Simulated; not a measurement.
# O2SrCr, PBE0: a self-consistent calculation at fixed positions

Program: an electronic-structure code (development build), plane waves with its own PAW datasets. The cell is a known structure type with other elements put in, then strained and with its atoms displaced. It was generated, and needn't be a real material.

## Input

Lengths are in Å, energies in eV and positions fractional. Keys for the starting density, mixing and convergence are left out.

```yaml
crystal:
  lattice:
    - [3.277115, -0.034963, -0.000768]
    - [-1.668836, 2.872674, 0.036631]
    - [0.018912, -1.834056, 5.387252]
  atoms:
    - { symbol: O, position: [0.309063, 0.568154, 0.735578] }
    - { symbol: O, position: [0.900341, 0.585858, 0.300358] }
    - { symbol: Sr, position: [0.063641, 0.098509, 0.991845] }
    - { symbol: Cr, position: [0.557973, 0.040733, 0.549252], spin: 3.0 }
kpoints:
  mp_grid: { grid: [6, 7, 4], shift: [0, 0, 0] }
magnetization:
  spin_polarized: true
scf:
  occupations: { method: fermi_dirac }
hamiltonian:
  pseudopotentials: { kind: paw }
  xc: pbe0
basis:
  ecutwfc: 420
```

## Result

- Free energy: -8060.7273 eV per cell, -2015.1818 eV per atom (its zero depends on the PAW datasets)
- Energy extrapolated to zero smearing: -8060.7273 eV per cell
- Valence electrons: 36
- k-points at the start of the run: 86
- Spin: collinear
- Total spin moment of the cell: about 4.0 μB

Electrons near each atom are the smooth valence density's integral over a sphere (radii in Å: O 0.95, Sr 1.40, Cr 1.40). The spheres may overlap, only waves up to 11 Å⁻¹ are summed, and the values aren't ionic charges. The spin moments are the program's own, from other spheres that don't overlap.

| Atom | Electrons | Spin moment, μB |
|---|---|---|
| O 1 | 5.82 | 0.03 |
| O 2 | 5.69 | 0.05 |
| Sr 3 | 8.39 | 0.01 |
| Cr 4 | 13.30 | 3.01 |

Long-wave Fourier components of the smooth valence density, as its integral over the cell times exp(-iG·r), in electrons:

| h k l | d, Å | Re | Im |
|---|---|---|---|
| 0 0 1 | 5.410 | -6.25 | 4.25 |
| 1 -1 0 | 2.831 | -6.66 | 2.27 |
| 0 1 -1 | 2.799 | -4.41 | -3.64 |
| 1 0 0 | 2.780 | -2.48 | 0.00 |
| 0 1 0 | 2.714 | 4.33 | -0.64 |
| 0 0 2 | 2.705 | 3.51 | -2.90 |
| 1 -1 1 | 2.693 | 4.53 | -0.30 |
| 1 0 -1 | 2.650 | 5.09 | 2.13 |
| 1 -1 -1 | 2.356 | 18.3 | 1.65 |
| 1 0 1 | 2.327 | 13.9 | -10.6 |
| 0 1 -2 | 2.307 | 16.3 | -1.07 |
| 0 1 1 | 2.171 | -2.43 | 1.46 |
| 1 -1 2 | 2.136 | 0.74 | 4.17 |
| 1 0 -2 | 2.114 | -3.89 | -3.37 |

This state isn't known to be the ground state. A hybrid can settle in a wrong state on a partly filled d or f shell, so these values are doubtful.
